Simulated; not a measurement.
# Hf2B4NaBeH3, r2SCAN: a self-consistent calculation at fixed positions

Program: an electronic-structure code (development build), plane waves with its own PAW datasets. The cell is a stack of two films. It was generated, and needn't be a real material.

## Input

Lengths are in Å, energies in eV and positions fractional. Keys for the starting density, mixing and convergence are left out.

```yaml
crystal:
  lattice:
    - [3.123892, 0.014583, 0.017334]
    - [-0.751962, 2.838657, -0.004101]
    - [0.057097, 0.000517, 10.619492]
  atoms:
    - { symbol: Hf, position: [0.000381, 0.650102, 0.231653] }
    - { symbol: Hf, position: [0.008394, 0.61408, 0.512252] }
    - { symbol: B, position: [0.321093, 0.319826, 0.075943] }
    - { symbol: B, position: [0.364381, 0.316105, 0.375439] }
    - { symbol: B, position: [0.687789, 0.966722, 0.071735] }
    - { symbol: B, position: [0.681394, 0.978178, 0.370058] }
    - { symbol: Na, position: [0.496262, 0.901175, 0.719168] }
    - { symbol: Be, position: [0.988392, 0.39891, 0.907072] }
    - { symbol: H, position: [0.956756, 0.401757, 0.718715] }
    - { symbol: H, position: [0.454202, 0.391234, 0.91509] }
    - { symbol: H, position: [0.974965, 0.884881, 0.907284] }
kpoints:
  mp_grid: { grid: [6, 6, 2], shift: [0.5, 0.5, 0.0] }
magnetization:
  spin_polarized: false
scf:
  occupations: { method: fermi_dirac }
  lower_state_search: "off"
hamiltonian:
  pseudopotentials: { kind: paw }
  xc: r2scan
basis:
  ecutwfc: 500
```

## Result

- Free energy: -33718.4298 eV per cell, -3065.3118 eV per atom (its zero depends on the PAW datasets)
- Energy extrapolated to zero smearing: -33718.3803 eV per cell
- Valence electrons: 78
- k-points at the start of the run: 36
- Spin: not polarised

Electrons near each atom are the smooth valence density's integral over a sphere (radii in Å: Hf 1.40, B 1.15, Na 1.40, Be 1.31, H 0.66). The spheres may overlap, only waves up to 11 Å⁻¹ are summed, and the values aren't ionic charges.

| Atom | Electrons |
|---|---|
| Hf 1 | 24.72 |
| Hf 2 | 24.55 |
| B 3 | 3.09 |
| B 4 | 3.57 |
| B 5 | 3.04 |
| B 6 | 3.60 |
| Na 7 | 8.73 |
| Be 8 | 2.47 |
| H 9 | 0.69 |
| H 10 | 0.71 |
| H 11 | 0.75 |

Long-wave Fourier components of the smooth valence density, as its integral over the cell times exp(-iG·r), in electrons:

| h k l | d, Å | Re | Im |
|---|---|---|---|
| 0 0 1 | 10.619 | -19.7 | -18.0 |
| 0 0 2 | 5.309 | -3.87 | -8.07 |
| 0 0 3 | 3.540 | -18.1 | 12.4 |
| 1 0 0 | 3.023 | 27.0 | -0.71 |
| 1 0 1 | 2.916 | -13.2 | -18.9 |
| 1 0 -1 | 2.900 | -13.6 | 20.3 |
| 0 1 0 | 2.842 | -16.7 | 25.8 |
| 0 1 1 | 2.745 | 18.3 | 2.08 |
| 0 1 -1 | 2.745 | 2.06 | -22.2 |
| 0 0 4 | 2.655 | 30.6 | 6.22 |
| 1 0 2 | 2.639 | 4.74 | -4.90 |
| 1 0 -2 | 2.615 | 5.18 | 3.04 |
| 0 1 2 | 2.506 | -0.79 | -3.51 |
| 0 1 -2 | 2.506 | -12.4 | -7.73 |

This state isn't known to be the ground state.
